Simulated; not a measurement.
# Lu2Ta4, a composed functional: a self-consistent calculation at fixed positions

Program: an electronic-structure code (development build), plane waves with its own PAW datasets. The cell is a known structure type with other elements put in, at an estimated volume. It was generated, and needn't be a real material.

## Input

Lengths are in Å, energies in eV and positions fractional. Keys for the starting density, mixing and convergence are left out.

```yaml
crystal:
  lattice:
    - [0.0, 3.98603, 3.98603]
    - [3.98603, 0.0, 3.98603]
    - [3.98603, 3.98603, 0.0]
  atoms:
    - { symbol: Lu, position: [0.0, 0.0, 0.0] }
    - { symbol: Lu, position: [0.25, 0.25, 0.25] }
    - { symbol: Ta, position: [0.625, 0.625, 0.625] }
    - { symbol: Ta, position: [0.125, 0.625, 0.625] }
    - { symbol: Ta, position: [0.625, 0.625, 0.125] }
    - { symbol: Ta, position: [0.625, 0.125, 0.625] }
kpoints:
  mp_grid: { grid: [2, 2, 2], shift: [0, 0, 0] }
magnetization:
  spin_polarized: false
scf:
  occupations: { method: fermi_dirac }
hamiltonian:
  pseudopotentials: { kind: paw }
  xc: { exchange: pbesol, correlation: pbesol, exx: { coeff: 0.313 } }
basis:
  ecutwfc: 420
```

## Result

The hybrid ran on the mesh above. Its free energy and density were then corrected to a 4×4×4 mesh, by adding the change that a PBEsol run showed between the two meshes.

- Free energy: -68690.4052 eV per cell, -11448.4009 eV per atom (its zero depends on the PAW datasets)
- Valence electrons: 102
- k-points at the start of the run: 3
- Spin: not polarised

Electrons near each atom are the smooth valence density's integral over a sphere (radii in Å: Lu 1.40, Ta 1.40). The spheres may overlap, only waves up to 11 Å⁻¹ are summed, and the values aren't ionic charges.

| Atom | Electrons |
|---|---|
| Lu 1 | 22.81 |
| Lu 2 | 22.81 |
| Ta 3 | 11.37 |
| Ta 4 | 11.37 |
| Ta 5 | 11.37 |
| Ta 6 | 11.37 |

Long-wave Fourier components of the smooth valence density, as its integral over the cell times exp(-iG·r), in electrons:

| h k l | d, Å | Re | Im |
|---|---|---|---|
| 0 0 1 | 4.603 | 7.23 | -7.23 |
| 0 1 0 | 4.603 | 7.23 | -7.23 |
| 1 0 0 | 4.603 | 7.23 | -7.23 |
| 1 1 1 | 4.603 | 7.23 | 7.23 |
| 0 1 -1 | 2.818 | 33.2 | 0.00 |
| 1 0 -1 | 2.818 | 33.2 | 0.00 |
| 1 1 2 | 2.818 | 33.2 | 0.00 |
| 1 2 1 | 2.818 | 33.2 | 0.00 |
| 1 -1 0 | 2.818 | 33.2 | 0.00 |
| 2 1 1 | 2.818 | 33.2 | 0.00 |
| 0 1 2 | 2.404 | 21.4 | 21.4 |
| 0 2 1 | 2.404 | 21.4 | 21.4 |
| 1 0 2 | 2.404 | 21.4 | 21.4 |
| 1 1 -1 | 2.404 | 21.4 | -21.4 |

This state isn't known to be the ground state.
